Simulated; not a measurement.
# SnPN2H5, r2SCAN: a self-consistent calculation at fixed positions

Program: an electronic-structure code (development build), plane waves with its own PAW datasets. The system is an isolated atom, molecule or cluster in a periodic box.

## Input

Lengths are in Å, energies in eV and positions fractional. Keys for the starting density, mixing and convergence are left out.

```yaml
crystal:
  lattice:
    - [14.136805, 0.0, 0.0]
    - [0.0, 14.843153, 0.0]
    - [0.0, 0.0, 14.39494]
  atoms:
    - { symbol: Sn, position: [0.47059663, 0.539817123, 0.452283446] }
    - { symbol: P, position: [0.615540446, 0.522574488, 0.544915616] }
    - { symbol: "N", position: [0.625545653, 0.4058483, 0.536574525] }
    - { symbol: "N", position: [0.571022849, 0.356635018, 0.582783828] }
    - { symbol: H, position: [0.374454347, 0.527384096, 0.523671186] }
    - { symbol: H, position: [0.467747462, 0.459229679, 0.367739503] }
    - { symbol: H, position: [0.466344988, 0.643364982, 0.40245733] }
    - { symbol: H, position: [0.578406566, 0.529164984, 0.632260497] }
    - { symbol: H, position: [0.518350834, 0.381348963, 0.62709365] }
kpoints:
  mp_grid: { grid: [1, 1, 1], shift: [0.0, 0.0, 0.0] }
magnetization:
  spin_polarized: false
scf:
  occupations: { method: fermi_dirac }
  lower_state_search: "off"
hamiltonian:
  pseudopotentials: { kind: paw }
  xc: r2scan
basis:
  ecutwfc: 500
```

## Result

- Free energy: -7643.4167 eV per cell, -849.2685 eV per atom (its zero depends on the PAW datasets)
- Energy extrapolated to zero smearing: -7643.4167 eV per cell
- Valence electrons: 34
- k-points at the start of the run: 1
- Spin: not polarised

Electrons near each atom are the smooth valence density's integral over a sphere (radii in Å: Sn 1.40, P 1.39, N 1.02, H 0.66). The spheres may overlap, only waves up to 11 Å⁻¹ are summed, and the values aren't ionic charges.

| Atom | Electrons |
|---|---|
| Sn 1 | 12.58 |
| P 2 | 5.24 |
| N 3 | 5.39 |
| N 4 | 5.44 |
| H 5 | 0.66 |
| H 6 | 0.66 |
| H 7 | 0.66 |
| H 8 | 0.79 |
| H 9 | 0.92 |

Long-wave Fourier components of the smooth valence density, as its integral over the cell times exp(-iG·r), in electrons:

| h k l | d, Å | Re | Im |
|---|---|---|---|
| 0 1 0 | 14.843 | -29.2 | -2.43 |
| 0 0 1 | 14.395 | -30.4 | 1.11 |
| 1 0 0 | 14.137 | -29.1 | 5.88 |
| 0 1 1 | 10.334 | 30.0 | 1.83 |
| 0 1 -1 | 10.334 | 22.4 | 2.10 |
| 1 1 0 | 10.237 | 29.0 | -2.82 |
| 1 -1 0 | 10.237 | 21.0 | -5.91 |
| 1 0 1 | 10.086 | 22.0 | -5.42 |
| 1 0 -1 | 10.086 | 29.9 | -5.10 |
| 1 1 1 | 8.342 | -26.3 | 3.05 |
| 1 1 -1 | 8.342 | -25.8 | 2.48 |
| 1 -1 1 | 8.342 | -12.1 | 3.52 |
| 1 -1 -1 | 8.342 | -25.4 | 6.59 |
| 0 2 0 | 7.422 | 17.9 | 1.42 |

This state isn't known to be the ground state.
